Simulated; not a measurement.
# CaAu2Sb2, PBE: a self-consistent calculation at fixed positions

Program: an electronic-structure code (development build), plane waves with its own PAW datasets. The cell is a known structure type with other elements put in, then strained and with its atoms displaced. It was generated, and needn't be a real material.

## Input

Lengths are in Å, energies in eV and positions fractional. Keys for the starting density, mixing and convergence are left out.

```yaml
crystal:
  lattice:
    - [0.073242, 4.653029, -0.109046]
    - [4.979707, 0.073242, 0.061751]
    - [2.455176, 2.489043, -5.369337]
  atoms:
    - { symbol: Ca, position: [0.04402, 0.001325, 0.973212] }
    - { symbol: Au, position: [0.725308, 0.263449, 0.499976] }
    - { symbol: Au, position: [0.243793, 0.733391, 0.504055] }
    - { symbol: Sb, position: [0.358813, 0.365435, 0.247685] }
    - { symbol: Sb, position: [0.633463, 0.637547, 0.740355] }
kpoints:
  mp_grid: { grid: [4, 4, 4], shift: [0.0, 0.5, 0.5] }
magnetization:
  spin_polarized: false
scf:
  occupations: { method: fermi_dirac }
  lower_state_search: "off"
hamiltonian:
  pseudopotentials: { kind: paw }
  xc: pbe
basis:
  ecutwfc: 420
```

## Result

- Free energy: -41085.8631 eV per cell, -8217.1726 eV per atom (its zero depends on the PAW datasets)
- Energy extrapolated to zero smearing: -41085.8361 eV per cell
- Valence electrons: 78
- k-points at the start of the run: 32
- Spin: not polarised

Electrons near each atom are the smooth valence density's integral over a sphere (radii in Å: Ca 1.40, Au 1.40, Sb 1.40). The spheres may overlap, only waves up to 11 Å⁻¹ are summed, and the values aren't ionic charges.

| Atom | Electrons |
|---|---|
| Ca 1 | 8.31 |
| Au 2 | 17.95 |
| Au 3 | 17.95 |
| Sb 4 | 13.24 |
| Sb 5 | 13.28 |

Long-wave Fourier components of the smooth valence density, as its integral over the cell times exp(-iG·r), in electrons:

| h k l | d, Å | Re | Im |
|---|---|---|---|
| 0 0 1 | 5.340 | -25.1 | 1.72 |
| 0 1 0 | 4.558 | -10.8 | 0.04 |
| 0 1 1 | 4.465 | -7.38 | 0.69 |
| 1 0 1 | 4.338 | -7.67 | -1.65 |
| 1 0 0 | 4.189 | -9.47 | -2.46 |
| 1 1 1 | 3.451 | -0.44 | -2.18 |
| 1 -1 0 | 3.345 | -0.23 | -3.19 |
| 0 1 -1 | 2.933 | 21.2 | -1.55 |
| 1 1 2 | 2.921 | 30.0 | 2.31 |
| 1 -1 1 | 2.904 | 27.5 | 1.11 |
| 1 0 2 | 2.893 | 15.2 | 1.37 |
| 1 1 0 | 2.877 | 25.0 | 0.87 |
| 0 1 2 | 2.859 | 15.2 | 2.53 |
| 1 -1 -1 | 2.770 | 25.6 | -0.02 |

This state isn't known to be the ground state.
